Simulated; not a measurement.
# Nb8B16Co8, a composed functional: a self-consistent calculation at fixed positions

Program: an electronic-structure code (development build), plane waves with its own PAW datasets. The cell is strained, with displaced atoms. It was generated, and needn't be a real material.

## Input

Lengths are in Å, energies in eV and positions fractional. Keys for the starting density, mixing and convergence are left out.

```yaml
crystal:
  lattice:
    - [6.016031, -0.003343, -0.019265]
    - [-0.003451, 6.274812, -0.041146]
    - [-0.026128, -0.054048, 8.12276]
  atoms:
    - { symbol: Nb, position: [0.145285, 0.129902, 0.133511] }
    - { symbol: Nb, position: [0.145925, 0.623551, 0.136184] }
    - { symbol: Nb, position: [0.363599, 0.375899, 0.62737] }
    - { symbol: Nb, position: [0.35954, 0.875044, 0.635897] }
    - { symbol: Nb, position: [0.640891, 0.130163, 0.369988] }
    - { symbol: Nb, position: [0.631143, 0.628831, 0.373537] }
    - { symbol: Nb, position: [0.864013, 0.380482, 0.869977] }
    - { symbol: Nb, position: [0.866319, 0.881565, 0.871909] }
    - { symbol: B, position: [0.18444, 0.127906, 0.810406] }
    - { symbol: B, position: [0.18006, 0.622656, 0.808797] }
    - { symbol: B, position: [0.329249, 0.373408, 0.308153] }
    - { symbol: B, position: [0.329752, 0.873379, 0.303942] }
    - { symbol: B, position: [0.66972, 0.126631, 0.692634] }
    - { symbol: B, position: [0.669708, 0.61664, 0.695934] }
    - { symbol: B, position: [0.831759, 0.374659, 0.187944] }
    - { symbol: B, position: [0.834252, 0.879022, 0.195005] }
    - { symbol: B, position: [0.239851, 0.12889, 0.404798] }
    - { symbol: B, position: [0.238248, 0.618125, 0.406671] }
    - { symbol: B, position: [0.259082, 0.373265, 0.90468] }
    - { symbol: B, position: [0.256237, 0.867992, 0.902246] }
    - { symbol: B, position: [0.743873, 0.123664, 0.096391] }
    - { symbol: B, position: [0.743698, 0.630946, 0.091757] }
    - { symbol: B, position: [0.758062, 0.379782, 0.599854] }
    - { symbol: B, position: [0.759609, 0.880974, 0.593577] }
    - { symbol: Co, position: [0.995229, 0.12546, 0.620663] }
    - { symbol: Co, position: [0.999161, 0.62443, 0.621857] }
    - { symbol: Co, position: [0.505206, 0.37357, 0.124185] }
    - { symbol: Co, position: [0.501566, 0.876265, 0.11955] }
    - { symbol: Co, position: [0.505183, 0.124656, 0.881965] }
    - { symbol: Co, position: [0.498439, 0.617663, 0.882049] }
    - { symbol: Co, position: [0.011442, 0.380972, 0.380282] }
    - { symbol: Co, position: [0.009732, 0.877736, 0.38091] }
kpoints:
  mp_grid: { grid: [3, 3, 3], shift: [0.0, 0.0, 0.0] }
magnetization:
  spin_polarized: false
scf:
  occupations: { method: tetrahedron }
  lower_state_search: "off"
hamiltonian:
  pseudopotentials: { kind: paw }
  xc: { exchange: r2scan, correlation: pbesol }
basis:
  ecutwfc: 500
```

## Result

- Free energy: -80180.9850 eV per cell, -2505.6558 eV per atom (its zero depends on the PAW datasets)
- Valence electrons: 288
- k-points at the start of the run: 14
- Spin: not polarised

Electrons near each atom are the smooth valence density's integral over a sphere (radii in Å: Nb 1.40, B 1.15, Co 1.39). The spheres may overlap, only waves up to 11 Å⁻¹ are summed, and the values aren't ionic charges.

| Atom | Electrons |
|---|---|
| Nb 1 | 11.60 |
| Nb 2 | 11.61 |
| Nb 3 | 11.58 |
| Nb 4 | 11.58 |
| Nb 5 | 11.54 |
| Nb 6 | 11.50 |
| Nb 7 | 11.59 |
| Nb 8 | 11.53 |
| B 9 | 3.48 |
| B 10 | 3.57 |
| B 11 | 3.61 |
| B 12 | 3.50 |
| B 13 | 3.51 |
| B 14 | 3.50 |
| B 15 | 3.43 |
| B 16 | 3.48 |
| B 17 | 3.27 |
| B 18 | 3.32 |
| B 19 | 3.29 |
| B 20 | 3.29 |
| B 21 | 3.28 |
| B 22 | 3.20 |
| B 23 | 3.31 |
| B 24 | 3.20 |
| Co 25 | 17.67 |
| Co 26 | 17.70 |
| Co 27 | 17.76 |
| Co 28 | 17.74 |
| Co 29 | 17.75 |
| Co 30 | 17.79 |
| Co 31 | 17.78 |
| Co 32 | 17.75 |

Long-wave Fourier components of the smooth valence density, as its integral over the cell times exp(-iG·r), in electrons:

| h k l | d, Å | Re | Im |
|---|---|---|---|
| 0 0 1 | 8.122 | -0.12 | -0.41 |
| 0 1 0 | 6.274 | -1.17 | -1.14 |
| 1 0 0 | 6.016 | -0.77 | -1.90 |
| 0 1 -1 | 4.997 | 0.94 | -0.22 |
| 0 1 1 | 4.934 | 0.28 | -0.30 |
| 1 0 -1 | 4.849 | -48.6 | 0.70 |
| 1 0 1 | 4.819 | -52.8 | 2.33 |
| 1 -1 0 | 4.345 | -0.67 | 0.55 |
| 1 1 0 | 4.340 | 1.67 | 1.71 |
| 0 0 2 | 4.061 | -4.75 | 0.14 |
| 1 1 -1 | 3.850 | -0.50 | -1.20 |
| 1 -1 1 | 3.838 | -0.14 | -0.78 |
| 1 -1 -1 | 3.824 | -1.09 | 0.12 |
| 1 1 1 | 3.806 | 0.19 | 0.54 |

This state isn't known to be the ground state.
